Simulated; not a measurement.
# Ge2Th2O8, r2SCAN: a self-consistent calculation at fixed positions

Program: an electronic-structure code (development build), plane waves with its own PAW datasets. The cell is strained, with displaced atoms. It was generated, and needn't be a real material.

## Input

Lengths are in Å, energies in eV and positions fractional. Keys for the starting density, mixing and convergence are left out.

```yaml
crystal:
  lattice:
    - [-3.573626, 3.564791, 3.214717]
    - [3.586197, -3.545469, 3.207253]
    - [3.571385, 3.543229, -3.193354]
  atoms:
    - { symbol: Ge, position: [0.499936, 0.507112, 0.998724] }
    - { symbol: Ge, position: [0.251077, 0.744893, 0.502519] }
    - { symbol: Th, position: [0.995503, 0.000644, 0.992933] }
    - { symbol: Th, position: [0.749812, 0.248111, 0.502419] }
    - { symbol: O, position: [0.497213, 0.319136, 0.173591] }
    - { symbol: O, position: [0.069488, 0.397457, 0.324111] }
    - { symbol: O, position: [0.141485, 0.322127, 0.816485] }
    - { symbol: O, position: [0.075626, 0.750336, 0.680485] }
    - { symbol: O, position: [0.244821, 0.930845, 0.315025] }
    - { symbol: O, position: [0.678466, 0.502241, 0.817782] }
    - { symbol: O, position: [0.608766, 0.936407, 0.680073] }
    - { symbol: O, position: [0.684551, 0.865871, 0.185743] }
kpoints:
  mp_grid: { grid: [4, 4, 4], shift: [0.0, 0.0, 0.0] }
magnetization:
  spin_polarized: false
scf:
  occupations: { method: fermi_dirac }
  lower_state_search: "off"
hamiltonian:
  pseudopotentials: { kind: paw }
  xc: r2scan
basis:
  ecutwfc: 500
```

## Result

- Free energy: -39658.3965 eV per cell, -3304.8664 eV per atom (its zero depends on the PAW datasets)
- Energy extrapolated to zero smearing: -39658.3965 eV per cell
- Valence electrons: 100
- k-points at the start of the run: 36
- Spin: not polarised

Electrons near each atom are the smooth valence density's integral over a sphere (radii in Å: Ge 1.40, Th 1.40, O 0.95). The spheres may overlap, only waves up to 11 Å⁻¹ are summed, and the values aren't ionic charges.

| Atom | Electrons |
|---|---|
| Ge 1 | 15.36 |
| Ge 2 | 15.53 |
| Th 3 | 8.60 |
| Th 4 | 8.63 |
| O 5 | 5.85 |
| O 6 | 5.90 |
| O 7 | 5.88 |
| O 8 | 5.88 |
| O 9 | 5.82 |
| O 10 | 5.86 |
| O 11 | 5.89 |
| O 12 | 5.86 |

Long-wave Fourier components of the smooth valence density, as its integral over the cell times exp(-iG·r), in electrons:

| h k l | d, Å | Re | Im |
|---|---|---|---|
| 1 -1 0 | 5.045 | -0.36 | 1.11 |
| 0 0 1 | 5.042 | -0.13 | 0.80 |
| 0 1 0 | 4.789 | -5.40 | 5.60 |
| 1 0 0 | 4.779 | -5.15 | -5.30 |
| 1 0 -1 | 4.771 | -5.74 | 5.43 |
| 0 1 -1 | 4.751 | -4.99 | -4.74 |
| 1 -1 -1 | 3.579 | 38.5 | -0.17 |
| 1 -1 1 | 3.554 | 38.0 | -0.39 |
| 1 1 -1 | 3.211 | -0.01 | -1.06 |
| 0 1 1 | 2.868 | -12.8 | -13.2 |
| 1 -2 0 | 2.863 | -12.8 | 12.6 |
| 2 -1 -1 | 2.861 | -13.2 | -14.1 |
| 1 0 1 | 2.860 | -13.3 | 13.0 |
| 2 -1 0 | 2.857 | -13.6 | 13.2 |

This state isn't known to be the ground state.
